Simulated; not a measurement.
# AgO2Cu, a composed functional: a self-consistent calculation at fixed positions

Program: an electronic-structure code (development build), plane waves with its own PAW datasets. The cell is a known structure type with other elements put in, then strained and with its atoms displaced. It was generated, and needn't be a real material.

## Input

Lengths are in Å, energies in eV and positions fractional. Keys for the starting density, mixing and convergence are left out.

```yaml
crystal:
  lattice:
    - [3.112892, -0.026094, -0.027938]
    - [-1.579044, 2.616769, -0.013167]
    - [-1.620944, 0.817062, 6.288262]
  atoms:
    - { symbol: Ag, position: [0.000941, 0.969364, 0.990564] }
    - { symbol: O, position: [0.144191, 0.940626, 0.339313] }
    - { symbol: O, position: [0.904595, 0.091854, 0.672603] }
    - { symbol: Cu, position: [0.515422, 0.543079, 0.506538], spin: 1.0 }
kpoints:
  mp_grid: { grid: [7, 7, 3], shift: [0, 0, 0] }
magnetization:
  spin_polarized: true
scf:
  occupations: { method: fermi_dirac, width: 0.0369 }
hamiltonian:
  pseudopotentials: { kind: paw }
  xc: { exchange: pbesol, correlation: pbesol, exx: { coeff: 0.052 } }
basis:
  ecutwfc: 420
```

## Result

- Free energy: -15235.7471 eV per cell, -3808.9368 eV per atom (its zero depends on the PAW datasets)
- Energy extrapolated to zero smearing: -15235.7451 eV per cell
- Valence electrons: 50
- k-points at the start of the run: 74
- Spin: collinear
- Total spin moment of the cell: about 1.9 μB

Electrons near each atom are the smooth valence density's integral over a sphere (radii in Å: Ag 1.40, O 0.95, Cu 1.40). The spheres may overlap, only waves up to 11 Å⁻¹ are summed, and the values aren't ionic charges. The spin moments are the program's own, from other spheres that don't overlap.

| Atom | Electrons | Spin moment, μB |
|---|---|---|
| Ag 1 | 18.08 | 0.07 |
| O 2 | 5.53 | 0.46 |
| O 3 | 5.61 | 0.39 |
| Cu 4 | 19.00 | 0.83 |

Long-wave Fourier components of the smooth valence density, as the integral over the cell of the density times exp(-iG·r), in electrons:

| h k l | d, Å | Re | Im |
|---|---|---|---|
| 0 0 1 | 6.282 | -6.17 | 1.94 |
| 0 0 2 | 3.141 | 23.0 | 0.68 |
| 1 -1 -1 | 2.667 | 3.02 | -5.88 |
| 1 0 0 | 2.616 | 3.59 | 0.36 |
| 0 1 0 | 2.586 | 5.00 | 4.98 |
| 1 -1 0 | 2.585 | 26.7 | -0.01 |
| 1 0 -1 | 2.570 | 26.1 | -1.69 |
| 0 1 1 | 2.496 | 22.6 | -1.28 |
| 1 -1 -2 | 2.342 | 14.8 | -0.12 |
| 0 1 -1 | 2.299 | 16.1 | -1.16 |
| 1 0 1 | 2.285 | 15.6 | 0.09 |
| 1 0 -2 | 2.196 | -9.09 | -0.50 |
| 1 -1 1 | 2.185 | -9.15 | -2.33 |
| 0 1 2 | 2.121 | -7.76 | 7.81 |

This state isn't known to be the ground state.
